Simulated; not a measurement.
# S2Pr2F2, r2SCAN +U: a self-consistent calculation at fixed positions

Program: an electronic-structure code (development build), plane waves with its own PAW datasets. The cell is a known structure type with other elements put in, at an estimated volume. It was generated, and needn't be a real material.

## Input

Lengths are in Å, energies in eV and positions fractional. Keys for the starting density, mixing and convergence are left out.

```yaml
crystal:
  lattice:
    - [3.97670035, 0.0, 0.0]
    - [0.0, 3.97670035, 0.0]
    - [0.0, 0.0, 6.91919926]
  atoms:
    - { symbol: S, position: [0.25, 0.25, 0.6493] }
    - { symbol: S, position: [0.75, 0.75, 0.3507] }
    - { symbol: Pr, position: [0.25, 0.25, 0.22921], spin: 2.0 }
    - { symbol: Pr, position: [0.75, 0.75, 0.77079], spin: -2.0 }
    - { symbol: F, position: [0.75, 0.25, 0.0] }
    - { symbol: F, position: [0.25, 0.75, 0.0] }
kpoints:
  mp_grid: { grid: [5, 5, 3], shift: [0.0, 0.0, 0.0] }
magnetization:
  spin_polarized: true
scf:
  occupations: { method: fermi_dirac, width: 0.0222 }
hamiltonian:
  pseudopotentials: { kind: paw }
  xc: r2scan
  hubbard:
    projectors: all-electron-ortho-atomic
    sites: [{ species: Pr, l: f, u_eff: 2.84 }]
basis:
  ecutwfc: 500
```

## Result

- Free energy: -17342.4276 eV per cell, -2890.4046 eV per atom (its zero depends on the PAW datasets)
- Energy extrapolated to zero smearing: -17342.4276 eV per cell
- Valence electrons: 52
- k-points at the start of the run: 38 (the crystal's symmetry wasn't imposed)
- Spin: collinear
- Total spin moment of the cell: about 0.0 μB

Electrons near each atom are the smooth valence density's integral over a sphere (radii in Å: S 1.32, Pr 1.40, F 0.96). The spheres may overlap, only waves up to 11 Å⁻¹ are summed, and the values aren't ionic charges. The spin moments are the program's own, from other spheres that don't overlap.

| Atom | Electrons | Spin moment, μB |
|---|---|---|
| S 1 | 5.45 | 0.02 |
| S 2 | 5.45 | -0.02 |
| Pr 3 | 10.25 | 1.95 |
| Pr 4 | 10.25 | -1.95 |
| F 5 | 6.76 | 0.00 |
| F 6 | 6.76 | 0.00 |

Long-wave Fourier components of the smooth valence density, as its integral over the cell times exp(-iG·r), in electrons:

| h k l | d, Å | Re | Im |
|---|---|---|---|
| 0 0 1 | 6.919 | 9.94 | 0.00 |
| 0 0 2 | 3.460 | -3.16 | 0.00 |
| 0 1 1 | 3.448 | -7.72 | 0.00 |
| 0 1 -1 | 3.448 | 7.72 | 0.00 |
| 1 0 1 | 3.448 | -7.70 | 0.00 |
| 1 0 -1 | 3.448 | 7.70 | 0.00 |
| 1 1 0 | 2.812 | -4.33 | 0.00 |
| 1 -1 0 | 2.812 | 4.33 | 0.00 |
| 0 1 2 | 2.610 | -6.15 | 0.00 |
| 0 1 -2 | 2.610 | 6.15 | 0.00 |
| 1 0 2 | 2.610 | -6.15 | 0.00 |
| 1 0 -2 | 2.610 | 6.15 | 0.00 |
| 1 1 1 | 2.605 | 11.4 | 0.00 |
| 1 1 -1 | 2.605 | 11.4 | 0.00 |

This state isn't known to be the ground state. An open f shell has many self-consistent states, and a run often ends in a higher one.
